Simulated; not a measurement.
# Tb2Pd2O4, PBE: a self-consistent calculation at fixed positions

Program: an electronic-structure code (development build), plane waves with its own PAW datasets. The cell is a known structure type with other elements put in, at an estimated volume. It was generated, and needn't be a real material.

## Input

Lengths are in Å, energies in eV and positions fractional. Keys for the starting density, mixing and convergence are left out.

```yaml
crystal:
  lattice:
    - [3.39917575, 0.0, 0.0]
    - [-1.69958738, 2.94377483, 0.0]
    - [0.0, 0.0, 12.02326625]
  atoms:
    - { symbol: Tb, position: [0.0, 0.0, 0.0], spin: 6.0 }
    - { symbol: Tb, position: [0.0, 0.0, 0.5], spin: 6.0 }
    - { symbol: Pd, position: [0.3333, 0.6667, 0.25], spin: 1.0 }
    - { symbol: Pd, position: [0.6666, 0.3333, 0.75], spin: 1.0 }
    - { symbol: O, position: [0.3333, 0.6667, 0.0834], spin: 0.0 }
    - { symbol: O, position: [0.6666, 0.3333, 0.5834], spin: 0.0 }
    - { symbol: O, position: [0.3333, 0.6667, 0.4166], spin: 0.0 }
    - { symbol: O, position: [0.6667, 0.3334, 0.9166], spin: 0.0 }
kpoints:
  mp_grid: { grid: [6, 6, 2], shift: [0.0, 0.0, 0.5] }
magnetization:
  spin_polarized: true
scf:
  occupations: { method: fermi_dirac, width: 0.0511 }
hamiltonian:
  pseudopotentials: { kind: paw }
  xc: pbe
basis:
  ecutwfc: 420
```

## Result

- Free energy: -36109.8408 eV per cell, -4513.7301 eV per atom (its zero depends on the PAW datasets)
- Energy extrapolated to zero smearing: -36109.8023 eV per cell
- Valence electrons: 98
- k-points at the start of the run: 36
- Spin: collinear
- Total spin moment of the cell: about 12.1 μB

Electrons near each atom are the smooth valence density's integral over a sphere (radii in Å: Tb 1.40, Pd 1.40, O 0.95). The spheres may overlap, only waves up to 11 Å⁻¹ are summed, and the values aren't ionic charges. The spin moments are the program's own, from other spheres that don't overlap.

| Atom | Electrons | Spin moment, μB |
|---|---|---|
| Tb 1 | 17.11 | 5.96 |
| Tb 2 | 17.11 | 5.96 |
| Pd 3 | 17.26 | -0.12 |
| Pd 4 | 17.26 | -0.12 |
| O 5 | 5.78 | 0.07 |
| O 6 | 5.78 | 0.07 |
| O 7 | 5.78 | 0.07 |
| O 8 | 5.78 | 0.07 |

Long-wave Fourier components of the smooth valence density, as its integral over the cell times exp(-iG·r), in electrons:

| h k l | d, Å | Re | Im |
|---|---|---|---|
| 0 0 2 | 6.012 | 11.7 | 0.00 |
| 0 0 4 | 3.006 | 37.8 | 0.00 |
| 0 1 0 | 2.944 | 2.38 | 0.00 |
| 1 0 0 | 2.944 | 2.37 | 0.00 |
| 1 -1 0 | 2.944 | 2.37 | -0.01 |
| 0 1 1 | 2.859 | 26.8 | 0.00 |
| 0 1 -1 | 2.859 | -26.8 | 0.00 |
| 1 0 1 | 2.859 | -26.8 | -0.01 |
| 1 0 -1 | 2.859 | 26.8 | 0.01 |
| 1 -1 1 | 2.859 | 26.8 | 0.01 |
| 1 -1 -1 | 2.859 | -26.8 | -0.01 |
| 0 1 2 | 2.644 | 26.9 | 0.00 |
| 0 1 -2 | 2.644 | 27.0 | 0.00 |
| 1 0 2 | 2.644 | 27.0 | 0.00 |

This state isn't known to be the ground state. An open f shell has many self-consistent states, and a run often ends in a higher one.
